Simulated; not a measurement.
# Li9Fe4, PBE: a self-consistent calculation at fixed positions

Program: an electronic-structure code (development build), plane waves with its own PAW datasets. The cell is a known structure type with other elements put in, at an estimated volume. It was generated, and needn't be a real material.

## Input

Lengths are in Å, energies in eV and positions fractional. Keys for the starting density, mixing and convergence are left out.

```yaml
crystal:
  lattice:
    - [0.0, 4.41121895, 0.0]
    - [-7.77532764, -2.20560897, 5.07189175]
    - [1.61577066, 0.0, 5.07189175]
  atoms:
    - { symbol: Li, position: [0.7674, 0.5348, 0.8432] }
    - { symbol: Li, position: [0.2326, 0.4652, 0.1568] }
    - { symbol: Fe, position: [0.8495, 0.699, 0.214], spin: 4.0 }
    - { symbol: Fe, position: [0.1505, 0.301, 0.786], spin: 4.0 }
    - { symbol: Li, position: [0.9137, 0.8274, 0.6416] }
    - { symbol: Li, position: [0.0863, 0.1726, 0.3584] }
    - { symbol: Li, position: [0.5436, 0.0872, 0.6738] }
    - { symbol: Li, position: [0.4564, 0.9128, 0.3262] }
    - { symbol: Fe, position: [0.6147, 0.2294, 0.0642], spin: 4.0 }
    - { symbol: Fe, position: [0.3853, 0.7706, 0.9358], spin: 4.0 }
    - { symbol: Li, position: [0.692, 0.384, 0.472] }
    - { symbol: Li, position: [0.308, 0.616, 0.528] }
    - { symbol: Li, position: [0.0, 0.0, 0.0] }
kpoints:
  mp_grid: { grid: [4, 2, 4], shift: [0.5, 0.0, 0.5] }
magnetization:
  spin_polarized: true
scf:
  occupations: { method: fermi_dirac }
hamiltonian:
  pseudopotentials: { kind: paw }
  xc: pbe
basis:
  ecutwfc: 420
```

## Result

- Free energy: -19759.7814 eV per cell, -1519.9832 eV per atom (its zero depends on the PAW datasets)
- Energy extrapolated to zero smearing: -19759.5927 eV per cell
- Valence electrons: 91
- k-points at the start of the run: 16
- Spin: collinear
- Total spin moment of the cell: about 10.5 μB

Electrons near each atom are the smooth valence density's integral over a sphere (radii in Å: Li 1.40, Fe 1.40). The spheres may overlap, only waves up to 11 Å⁻¹ are summed, and the values aren't ionic charges. The spin moments are the program's own, from other spheres that don't overlap.

| Atom | Electrons | Spin moment, μB |
|---|---|---|
| Li 1 | 2.69 | -0.07 |
| Li 2 | 2.69 | -0.07 |
| Fe 3 | 15.16 | 2.84 |
| Fe 4 | 15.16 | 2.84 |
| Li 5 | 2.72 | -0.04 |
| Li 6 | 2.72 | -0.04 |
| Li 7 | 2.66 | -0.06 |
| Li 8 | 2.66 | -0.06 |
| Fe 9 | 15.16 | 2.83 |
| Fe 10 | 15.16 | 2.83 |
| Li 11 | 2.72 | -0.05 |
| Li 12 | 2.72 | -0.05 |
| Li 13 | 2.69 | -0.08 |

Long-wave Fourier components of the smooth valence density, as its integral over the cell times exp(-iG·r), in electrons:

| h k l | d, Å | Re | Im |
|---|---|---|---|
| 0 1 0 | 8.948 | -5.17 | 0.00 |
| 0 0 1 | 5.131 | 27.4 | 0.00 |
| 0 1 1 | 5.072 | 14.0 | 0.00 |
| 0 2 0 | 4.474 | -41.6 | 0.00 |
| 1 -1 0 | 4.283 | -3.78 | 0.00 |
| 1 0 0 | 4.283 | -3.78 | 0.00 |
| 0 1 -1 | 4.014 | -10.5 | 0.00 |
| 0 2 1 | 3.930 | -38.0 | 0.00 |
| 1 1 0 | 3.547 | -8.45 | 0.00 |
| 1 -2 0 | 3.547 | -8.44 | 0.00 |
| 1 0 1 | 3.396 | 9.91 | 0.00 |
| 1 -1 -1 | 3.396 | 9.91 | 0.00 |
| 1 -1 1 | 3.189 | -29.5 | 0.00 |
| 1 0 -1 | 3.189 | -29.5 | 0.00 |

This state isn't known to be the ground state.
